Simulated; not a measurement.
# Cu2P4Ho2, PBE: a self-consistent calculation at fixed positions

Program: an electronic-structure code (development build), plane waves with its own PAW datasets. The cell matches entry 1531904 of the Crystallography Open Database, at 0.989 times its volume per atom.

## Input

Lengths are in Å, energies in eV and positions fractional. Keys for the starting density, mixing and convergence are left out.

```yaml
crystal:
  lattice:
    - [2.626624, 2.642564, 0.0]
    - [2.626624, -2.642564, 0.0]
    - [0.0, 0.0, -9.608871]
  atoms:
    - { symbol: Cu, position: [0.25, 0.25, 0.5] }
    - { symbol: Cu, position: [0.75, 0.75, 0.5] }
    - { symbol: P, position: [0.25, 0.25, 0.0] }
    - { symbol: P, position: [0.75, 0.75, 0.0] }
    - { symbol: Ho, position: [0.25, 0.75, 0.765] }
    - { symbol: Ho, position: [0.75, 0.25, 0.235] }
    - { symbol: P, position: [0.25, 0.75, 0.3403] }
    - { symbol: P, position: [0.75, 0.25, 0.6597] }
kpoints:
  mp_grid: { grid: [5, 5, 2], shift: [0.0, 0.0, 0.0] }
magnetization:
  spin_polarized: false
scf:
  occupations: { method: fermi_dirac }
  lower_state_search: "off"
hamiltonian:
  pseudopotentials: { kind: paw }
  xc: pbe
basis:
  ecutwfc: 420
```

## Result

- Free energy: -38913.5121 eV per cell, -4864.1890 eV per atom (its zero depends on the PAW datasets)
- Energy extrapolated to zero smearing: -38912.8868 eV per cell
- Valence electrons: 100
- k-points at the start of the run: 18
- Spin: not polarised

Electrons near each atom are the smooth valence density's integral over a sphere (radii in Å: Cu 1.40, P 1.39, Ho 1.40). The spheres may overlap, only waves up to 11 Å⁻¹ are summed, and the values aren't ionic charges.

| Atom | Electrons |
|---|---|
| Cu 1 | 18.92 |
| Cu 2 | 18.92 |
| P 3 | 4.46 |
| P 4 | 4.46 |
| Ho 5 | 19.10 |
| Ho 6 | 19.10 |
| P 7 | 4.73 |
| P 8 | 4.73 |

Long-wave Fourier components of the smooth valence density, as its integral over the cell times exp(-iG·r), in electrons:

| h k l | d, Å | Re | Im |
|---|---|---|---|
| 0 0 1 | 9.609 | -28.9 | 0.00 |
| 0 0 2 | 4.804 | 3.76 | 0.00 |
| 0 1 1 | 3.474 | -25.6 | 0.00 |
| 0 1 -1 | 3.474 | 25.6 | 0.00 |
| 1 0 1 | 3.474 | 25.6 | 0.00 |
| 1 0 -1 | 3.474 | -25.6 | 0.00 |
| 0 0 3 | 3.203 | -29.9 | 0.00 |
| 0 1 2 | 2.944 | -8.12 | 0.00 |
| 0 1 -2 | 2.944 | 8.12 | 0.00 |
| 1 0 2 | 2.944 | 8.12 | 0.00 |
| 1 0 -2 | 2.944 | -8.12 | 0.00 |
| 1 -1 0 | 2.643 | 2.68 | 0.00 |
| 1 1 0 | 2.627 | -2.73 | 0.00 |
| 1 -1 1 | 2.548 | -25.5 | 0.00 |

This state isn't known to be the ground state.
